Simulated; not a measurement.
# Au4Ba2P8, a composed functional: a self-consistent calculation at fixed positions

Program: an electronic-structure code (development build), plane waves with its own PAW datasets. The cell is disordered. It was generated, and needn't be a real material.

## Input

Lengths are in Å, energies in eV and positions fractional. Keys for the starting density, mixing and convergence are left out.

```yaml
crystal:
  lattice:
    - [7.36341, 1.709385, 0.923525]
    - [-0.355452, 7.668708, -0.319046]
    - [0.932417, -0.463981, 6.309216]
  atoms:
    - { symbol: Au, position: [0.989434, 0.250361, 0.119635] }
    - { symbol: Au, position: [0.578325, 0.173322, 0.313775] }
    - { symbol: Au, position: [0.51279, 0.55376, 0.334875] }
    - { symbol: Au, position: [0.60677, 0.89651, 0.678467] }
    - { symbol: Ba, position: [0.053159, 0.643977, 0.615527] }
    - { symbol: Ba, position: [0.71457, 0.314279, 0.768719] }
    - { symbol: P, position: [0.38915, 0.909413, 0.347156] }
    - { symbol: P, position: [0.960606, 0.612486, 0.139464] }
    - { symbol: P, position: [0.166247, 0.209237, 0.536276] }
    - { symbol: P, position: [0.025814, 0.978385, 0.354211] }
    - { symbol: P, position: [0.876548, 0.941718, 0.043961] }
    - { symbol: P, position: [0.667063, 0.725959, 0.015727] }
    - { symbol: P, position: [0.278551, 0.73102, 0.062092] }
    - { symbol: P, position: [0.28817, 0.399158, 0.063004] }
kpoints:
  mp_grid: { grid: [3, 3, 3], shift: [0.0, 0.5, 0.5] }
magnetization:
  spin_polarized: false
scf:
  occupations: { method: methfessel_paxton, width: 0.0879 }
  lower_state_search: "off"
hamiltonian:
  pseudopotentials: { kind: paw }
  xc: { exchange: { b88: 0.24, slater: 0.76 }, correlation: vwn5 }
basis:
  ecutwfc: 420
```

## Result

- Free energy: -69447.5674 eV per cell, -4960.5405 eV per atom (its zero depends on the PAW datasets)
- Energy extrapolated to zero smearing: -69447.5668 eV per cell
- Valence electrons: 136
- k-points at the start of the run: 14
- Spin: not polarised

Electrons near each atom are the smooth valence density's integral over a sphere (radii in Å: Au 1.40, Ba 1.40, P 1.39). The spheres may overlap, only waves up to 11 Å⁻¹ are summed, and the values aren't ionic charges.

| Atom | Electrons |
|---|---|
| Au 1 | 17.73 |
| Au 2 | 17.70 |
| Au 3 | 17.74 |
| Au 4 | 17.66 |
| Ba 5 | 7.38 |
| Ba 6 | 7.34 |
| P 7 | 4.25 |
| P 8 | 4.25 |
| P 9 | 4.13 |
| P 10 | 4.27 |
| P 11 | 4.32 |
| P 12 | 4.33 |
| P 13 | 4.17 |
| P 14 | 4.14 |

Long-wave Fourier components of the smooth valence density, as its integral over the cell times exp(-iG·r), in electrons:

| h k l | d, Å | Re | Im |
|---|---|---|---|
| 0 1 0 | 7.455 | 2.34 | -8.78 |
| 1 0 0 | 7.218 | -16.9 | 19.2 |
| 0 0 1 | 6.110 | -5.86 | -26.8 |
| 1 1 0 | 5.839 | 1.90 | -1.14 |
| 1 0 1 | 5.449 | 17.5 | 4.13 |
| 0 1 -1 | 5.178 | 15.1 | -18.3 |
| 1 -1 0 | 4.711 | -6.02 | 21.2 |
| 1 1 1 | 4.416 | -1.92 | -32.9 |
| 1 -1 1 | 4.383 | -1.38 | 0.97 |
| 0 1 1 | 4.374 | -23.4 | 1.93 |
| 1 0 -1 | 4.142 | 29.6 | -5.21 |
| 1 1 -1 | 4.051 | 5.19 | 12.0 |
| 0 2 0 | 3.728 | -12.1 | -5.77 |
| 1 2 0 | 3.641 | -21.6 | -2.29 |

This state isn't known to be the ground state.
